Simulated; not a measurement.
# In2Li2O4, r2SCAN: a self-consistent calculation at fixed positions

Program: an electronic-structure code (development build), plane waves with its own PAW datasets. The cell is strained, with displaced atoms. It was generated, and needn't be a real material.

## Input

Lengths are in Å, energies in eV and positions fractional. Keys for the starting density, mixing and convergence are left out.

```yaml
crystal:
  lattice:
    - [0.00221, 4.279436, 0.084725]
    - [4.120718, 0.00221, 0.064512]
    - [1.99259, 2.05037, -4.500106]
  atoms:
    - { symbol: In, position: [0.976003, 0.982149, 0.017334] }
    - { symbol: In, position: [0.759705, 0.270427, 0.476143] }
    - { symbol: Li, position: [0.522893, 0.514516, 0.987644] }
    - { symbol: Li, position: [0.242731, 0.754815, 0.489545] }
    - { symbol: O, position: [0.226139, 0.223809, 0.502962] }
    - { symbol: O, position: [0.985648, 0.511261, 0.002783] }
    - { symbol: O, position: [0.486921, 0.989441, 0.021446] }
    - { symbol: O, position: [0.765815, 0.767818, 0.491521] }
kpoints:
  mp_grid: { grid: [5, 5, 4], shift: [0.0, 0.0, 0.0] }
magnetization:
  spin_polarized: false
scf:
  occupations: { method: cold, width: 0.0257 }
  lower_state_search: "off"
hamiltonian:
  pseudopotentials: { kind: paw }
  xc: r2scan
basis:
  ecutwfc: 500
```

## Result

- Free energy: -13912.3679 eV per cell, -1739.0460 eV per atom (its zero depends on the PAW datasets)
- Energy extrapolated to zero smearing: -13912.3679 eV per cell
- Valence electrons: 56
- k-points at the start of the run: 51
- Spin: not polarised

Electrons near each atom are the smooth valence density's integral over a sphere (radii in Å: In 1.40, Li 1.40, O 0.95). The spheres may overlap, only waves up to 11 Å⁻¹ are summed, and the values aren't ionic charges.

| Atom | Electrons |
|---|---|
| In 1 | 11.88 |
| In 2 | 11.82 |
| Li 3 | 3.36 |
| Li 4 | 3.46 |
| O 5 | 5.74 |
| O 6 | 5.81 |
| O 7 | 5.74 |
| O 8 | 5.80 |

Long-wave Fourier components of the smooth valence density, as the integral over the cell of the density times exp(-iG·r), in electrons:

| h k l | d, Å | Re | Im |
|---|---|---|---|
| 0 0 1 | 4.570 | 0.02 | -3.53 |
| 1 0 0 | 3.934 | 8.75 | 8.60 |
| 1 0 1 | 3.816 | 6.37 | -5.59 |
| 0 1 0 | 3.800 | 7.09 | -4.76 |
| 0 1 1 | 3.713 | 5.52 | 6.78 |
| 1 1 1 | 2.967 | -0.36 | 1.53 |
| 1 -1 0 | 2.967 | 0.07 | -1.28 |
| 1 1 0 | 2.547 | 0.21 | -1.00 |
| 1 0 -1 | 2.529 | 2.00 | -2.95 |
| 1 -1 -1 | 2.494 | 0.30 | -0.93 |
| 0 1 -1 | 2.486 | 4.60 | 7.01 |
| 1 -1 1 | 2.482 | 0.18 | 1.00 |
| 1 0 2 | 2.437 | 3.78 | 4.87 |
| 1 1 2 | 2.434 | 0.45 | 0.95 |

This state isn't known to be the ground state.
